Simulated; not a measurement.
# Na4Mg2C3O12, PBE: a self-consistent calculation at fixed positions

Program: an electronic-structure code (development build), plane waves with its own PAW datasets. The cell is a crystal's, with a point defect. It was generated, and needn't be a real material.

## Input

Lengths are in Å, energies in eV and positions fractional. Keys for the starting density, mixing and convergence are left out.

```yaml
crystal:
  lattice:
    - [4.967172, 2.862312, -5.483982]
    - [-2.480576, 4.286689, -0.000819]
    - [2.477922, 1.426321, 5.47634]
  atoms:
    - { symbol: Na, position: [0.28569, 0.518938, 0.897449] }
    - { symbol: Na, position: [0.77802, 0.99653, 0.405301] }
    - { symbol: Na, position: [0.192601, 0.999501, 0.582855] }
    - { symbol: Na, position: [0.689096, 0.538506, 0.12107] }
    - { symbol: Mg, position: [0.994748, 0.969775, 0.97502] }
    - { symbol: Mg, position: [0.49468, 0.526494, 0.493189] }
    - { symbol: C, position: [0.415983, 0.003706, 0.212604] }
    - { symbol: C, position: [0.093069, 0.520575, 0.322679] }
    - { symbol: C, position: [0.597315, 0.039043, 0.850033] }
    - { symbol: O, position: [0.007085, 0.328819, 0.795905] }
    - { symbol: O, position: [0.509714, 0.812305, 0.29757] }
    - { symbol: O, position: [0.441165, 0.249773, 0.209463] }
    - { symbol: O, position: [0.934316, 0.727682, 0.702842] }
    - { symbol: O, position: [0.250147, 0.948356, 0.022069] }
    - { symbol: O, position: [0.777921, 0.428769, 0.518332] }
    - { symbol: O, position: [0.482925, 0.170635, 0.728373] }
    - { symbol: O, position: [0.988517, 0.708905, 0.228955] }
    - { symbol: O, position: [0.056534, 0.248701, 0.28541] }
    - { symbol: O, position: [0.555476, 0.754893, 0.790404] }
    - { symbol: O, position: [0.232317, 0.552992, 0.468397] }
    - { symbol: O, position: [0.724992, 0.055467, 0.976103] }
kpoints:
  mp_grid: { grid: [3, 4, 3], shift: [0.5, 0.0, 0.0] }
magnetization:
  spin_polarized: false
scf:
  occupations: { method: fermi_dirac, width: 0.0206 }
  lower_state_search: "off"
hamiltonian:
  pseudopotentials: { kind: paw }
  xc: pbe
basis:
  ecutwfc: 420
```

## Result

- Free energy: -17351.8207 eV per cell, -826.2772 eV per atom (its zero depends on the PAW datasets)
- Energy extrapolated to zero smearing: -17351.8111 eV per cell
- Valence electrons: 140
- k-points at the start of the run: 19
- Spin: not polarised

Electrons near each atom are the smooth valence density's integral over a sphere (radii in Å: Na 1.40, Mg 1.40, C 1.06, O 0.95). The spheres may overlap, only waves up to 11 Å⁻¹ are summed, and the values aren't ionic charges.

| Atom | Electrons |
|---|---|
| Na 1 | 8.36 |
| Na 2 | 8.41 |
| Na 3 | 8.39 |
| Na 4 | 8.37 |
| Mg 5 | 9.57 |
| Mg 6 | 9.55 |
| C 7 | 5.74 |
| C 8 | 5.93 |
| C 9 | 6.77 |
| O 10 | 5.31 |
| O 11 | 6.10 |
| O 12 | 6.03 |
| O 13 | 5.36 |
| O 14 | 5.72 |
| O 15 | 5.35 |
| O 16 | 6.10 |
| O 17 | 6.00 |
| O 18 | 5.82 |
| O 19 | 5.79 |
| O 20 | 6.09 |
| O 21 | 6.30 |

Long-wave Fourier components of the smooth valence density, as its integral over the cell times exp(-iG·r), in electrons:

| h k l | d, Å | Re | Im |
|---|---|---|---|
| 1 0 0 | 7.620 | -2.73 | -1.75 |
| 0 0 1 | 5.934 | -0.32 | -4.01 |
| 1 0 -1 | 5.479 | 0.05 | 0.32 |
| 0 1 0 | 4.953 | 3.51 | 5.59 |
| 1 -1 0 | 4.156 | 8.29 | 2.56 |
| 1 0 1 | 4.154 | 7.38 | 1.05 |
| 1 1 0 | 4.150 | 4.31 | 2.81 |
| 2 0 0 | 3.810 | 9.79 | -5.37 |
| 0 1 -1 | 3.805 | 11.5 | -2.64 |
| 0 1 1 | 3.799 | 12.9 | 3.03 |
| 2 0 -1 | 3.710 | 1.92 | -1.57 |
| 1 1 -1 | 3.675 | 1.33 | 0.91 |
| 1 -1 -1 | 3.673 | 2.24 | -0.96 |
| 1 -1 1 | 3.186 | -1.23 | -3.20 |

This state isn't known to be the ground state.
